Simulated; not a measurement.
# Sb3Ti2Cu, PBE: a self-consistent calculation at fixed positions

Program: an electronic-structure code (development build), plane waves with its own PAW datasets. The cell matches entry 1526687 of the Crystallography Open Database, at 0.984 times its volume per atom.

## Input

Lengths are in Å, energies in eV and positions fractional. Keys for the starting density, mixing and convergence are left out.

```yaml
crystal:
  lattice:
    - [3.902817, 0.0, 0.0]
    - [0.0, 3.902817, 0.0]
    - [0.0, 0.0, 8.598271]
  atoms:
    - { symbol: Sb, position: [0.0, 0.5, 0.3835] }
    - { symbol: Sb, position: [0.5, 0.0, 0.6165] }
    - { symbol: Ti, position: [0.0, 0.5, 0.7315] }
    - { symbol: Ti, position: [0.5, 0.0, 0.2685] }
    - { symbol: Sb, position: [0.5, 0.5, 0.0] }
    - { symbol: Cu, position: [0.0, 0.0, 0.0] }
kpoints:
  mp_grid: { grid: [5, 5, 2], shift: [0.0, 0.0, 0.0] }
magnetization:
  spin_polarized: false
scf:
  occupations: { method: fermi_dirac }
  lower_state_search: "off"
hamiltonian:
  pseudopotentials: { kind: paw }
  xc: pbe
basis:
  ecutwfc: 420
```

## Result

- Free energy: -31079.5844 eV per cell, -5179.9307 eV per atom (its zero depends on the PAW datasets)
- Energy extrapolated to zero smearing: -31079.5026 eV per cell
- Valence electrons: 88
- k-points at the start of the run: 12
- Spin: not polarised

Electrons near each atom are the smooth valence density's integral over a sphere (radii in Å: Sb 1.40, Ti 1.40, Cu 1.40). The spheres may overlap, only waves up to 11 Å⁻¹ are summed, and the values aren't ionic charges.

| Atom | Electrons |
|---|---|
| Sb 1 | 13.14 |
| Sb 2 | 13.14 |
| Ti 3 | 10.68 |
| Ti 4 | 10.68 |
| Sb 5 | 13.13 |
| Cu 6 | 18.43 |

Long-wave Fourier components of the smooth valence density, as its integral over the cell times exp(-iG·r), in electrons:

| h k l | d, Å | Re | Im |
|---|---|---|---|
| 0 0 1 | 8.598 | 8.94 | 0.00 |
| 0 0 2 | 4.299 | 12.4 | 0.00 |
| 0 1 0 | 3.903 | 5.36 | 0.00 |
| 1 0 0 | 3.903 | 5.36 | 0.00 |
| 0 1 1 | 3.554 | 5.50 | -2.75 |
| 0 1 -1 | 3.554 | 5.50 | 2.75 |
| 1 0 1 | 3.554 | 5.50 | 2.75 |
| 1 0 -1 | 3.554 | 5.50 | -2.75 |
| 0 1 2 | 2.890 | 5.72 | -13.8 |
| 0 1 -2 | 2.890 | 5.72 | 13.8 |
| 1 0 2 | 2.890 | 5.72 | 13.8 |
| 1 0 -2 | 2.890 | 5.72 | -13.8 |
| 0 0 3 | 2.866 | 37.6 | 0.00 |
| 1 1 0 | 2.760 | -7.73 | 0.00 |

This state isn't known to be the ground state.
